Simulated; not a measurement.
# Ru2, a composed functional: a self-consistent calculation at fixed positions

Program: an electronic-structure code (development build), plane waves with its own PAW datasets. The cell is strained, with displaced atoms. It was generated, and needn't be a real material.

## Input

Lengths are in Å, energies in eV and positions fractional. Keys for the starting density, mixing and convergence are left out.

```yaml
crystal:
  lattice:
    - [2.739724, 0.059249, -0.062868]
    - [-1.318551, 2.353233, 0.096569]
    - [-0.099552, 0.1191, 4.296877]
  atoms:
    - { symbol: Ru, position: [0.352168, 0.717359, 0.282216], spin: 2.0 }
    - { symbol: Ru, position: [0.642223, 0.39229, 0.735161], spin: 2.0 }
kpoints:
  mp_grid: { grid: [5, 5, 3], shift: [0, 0, 0] }
magnetization:
  spin_polarized: true
scf:
  occupations: { method: fermi_dirac }
hamiltonian:
  pseudopotentials: { kind: paw }
  xc:
    exchange: pbe
    correlation: pbe
    exx: { coeff: 0.28, omega: 0.311 }
basis:
  ecutwfc: 420
```

## Result

The hybrid ran on the mesh above. Its free energy and density were then corrected to a 7×7×4 mesh, by adding the change that a PBE run showed between the two meshes.

- Free energy: -11760.6140 eV per cell, -5880.3070 eV per atom (its zero depends on the PAW datasets)
- Valence electrons: 32
- k-points at the start of the run: 38
- Spin: collinear
- Total spin moment of the cell: about 0.2 μB

Electrons near each atom are the smooth valence density's integral over a sphere (radii in Å: Ru 1.40). The spheres may overlap, only waves up to 11 Å⁻¹ are summed, and the values aren't ionic charges. The spin moments are the program's own, from other spheres that don't overlap.

| Atom | Electrons | Spin moment, μB |
|---|---|---|
| Ru 1 | 15.45 | 0.09 |
| Ru 2 | 15.45 | 0.09 |

Long-wave Fourier components of the smooth valence density, as its integral over the cell times exp(-iG·r), in electrons:

| h k l | d, Å | Re | Im |
|---|---|---|---|
| 0 0 1 | 4.288 | -3.64 | 0.20 |
| 1 0 0 | 2.419 | -9.30 | -0.16 |
| 0 1 0 | 2.378 | -7.29 | 2.61 |
| 1 -1 0 | 2.326 | -4.73 | -1.79 |
| 0 0 2 | 2.144 | -12.1 | 1.33 |
| 0 1 1 | 2.132 | 10.8 | -4.54 |
| 1 0 -1 | 2.119 | 10.9 | 0.79 |
| 1 -1 -1 | 2.106 | -9.91 | -4.39 |
| 1 0 1 | 2.095 | -8.47 | 0.31 |
| 0 1 -1 | 2.032 | -8.57 | 2.56 |
| 1 -1 1 | 1.989 | 10.5 | 3.34 |
| 0 1 2 | 1.639 | 1.72 | -0.84 |
| 1 -1 -2 | 1.633 | 4.21 | 2.15 |
| 1 0 -2 | 1.615 | 2.60 | 0.33 |

This state isn't known to be the ground state.
